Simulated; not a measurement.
# Cl2O2Sm2, PBE: a self-consistent calculation at fixed positions

Program: an electronic-structure code (development build), plane waves with its own PAW datasets. The cell is a known structure type with other elements put in, then strained and with its atoms displaced. It was generated, and needn't be a real material.

## Input

Lengths are in Å, energies in eV and positions fractional. Keys for the starting density, mixing and convergence are left out.

```yaml
crystal:
  lattice:
    - [4.067174, -0.011611, 0.008589]
    - [-0.011611, 3.985411, -0.01652]
    - [0.01435, -0.027601, 6.530391]
  atoms:
    - { symbol: Cl, position: [0.999687, 0.478094, 0.62382] }
    - { symbol: Cl, position: [0.50732, 0.997955, 0.369957] }
    - { symbol: O, position: [0.996223, 0.006485, 0.995583] }
    - { symbol: O, position: [0.494991, 0.495924, 0.002045] }
    - { symbol: Sm, position: [0.986784, 0.506107, 0.169464] }
    - { symbol: Sm, position: [0.491768, 0.997419, 0.826211] }
kpoints:
  mp_grid: { grid: [5, 5, 3], shift: [0.5, 0.0, 0.0] }
magnetization:
  spin_polarized: false
scf:
  occupations: { method: fermi_dirac }
  lower_state_search: "off"
hamiltonian:
  pseudopotentials: { kind: paw }
  xc: pbe
basis:
  ecutwfc: 420
```

## Result

- Free energy: -19786.3881 eV per cell, -3297.7313 eV per atom (its zero depends on the PAW datasets)
- Energy extrapolated to zero smearing: -19785.6718 eV per cell
- Valence electrons: 58
- k-points at the start of the run: 38
- Spin: not polarised

Electrons near each atom are the smooth valence density's integral over a sphere (radii in Å: Cl 1.28, O 0.95, Sm 1.40). The spheres may overlap, only waves up to 11 Å⁻¹ are summed, and the values aren't ionic charges.

| Atom | Electrons |
|---|---|
| Cl 1 | 6.25 |
| Cl 2 | 6.25 |
| O 3 | 5.70 |
| O 4 | 5.70 |
| Sm 5 | 13.73 |
| Sm 6 | 13.73 |

Long-wave Fourier components of the smooth valence density, as its integral over the cell times exp(-iG·r), in electrons:

| h k l | d, Å | Re | Im |
|---|---|---|---|
| 0 0 1 | 6.530 | 15.8 | 0.09 |
| 1 0 0 | 4.067 | -0.02 | 0.54 |
| 0 1 0 | 3.985 | 0.05 | -0.35 |
| 1 0 1 | 3.459 | 1.40 | -11.0 |
| 1 0 -1 | 3.446 | -1.19 | 10.9 |
| 0 1 -1 | 3.414 | -0.78 | -11.0 |
| 0 1 1 | 3.389 | 0.49 | 11.6 |
| 0 0 2 | 3.265 | -0.91 | -0.14 |
| 1 -1 0 | 2.855 | -14.2 | -0.34 |
| 1 1 0 | 2.838 | -14.1 | -1.09 |
| 1 -1 1 | 2.624 | 4.40 | -0.65 |
| 1 -1 -1 | 2.607 | 5.78 | -0.67 |
| 1 1 -1 | 2.606 | 4.55 | -0.09 |
| 1 1 1 | 2.600 | 5.54 | 0.05 |

This state isn't known to be the ground state.
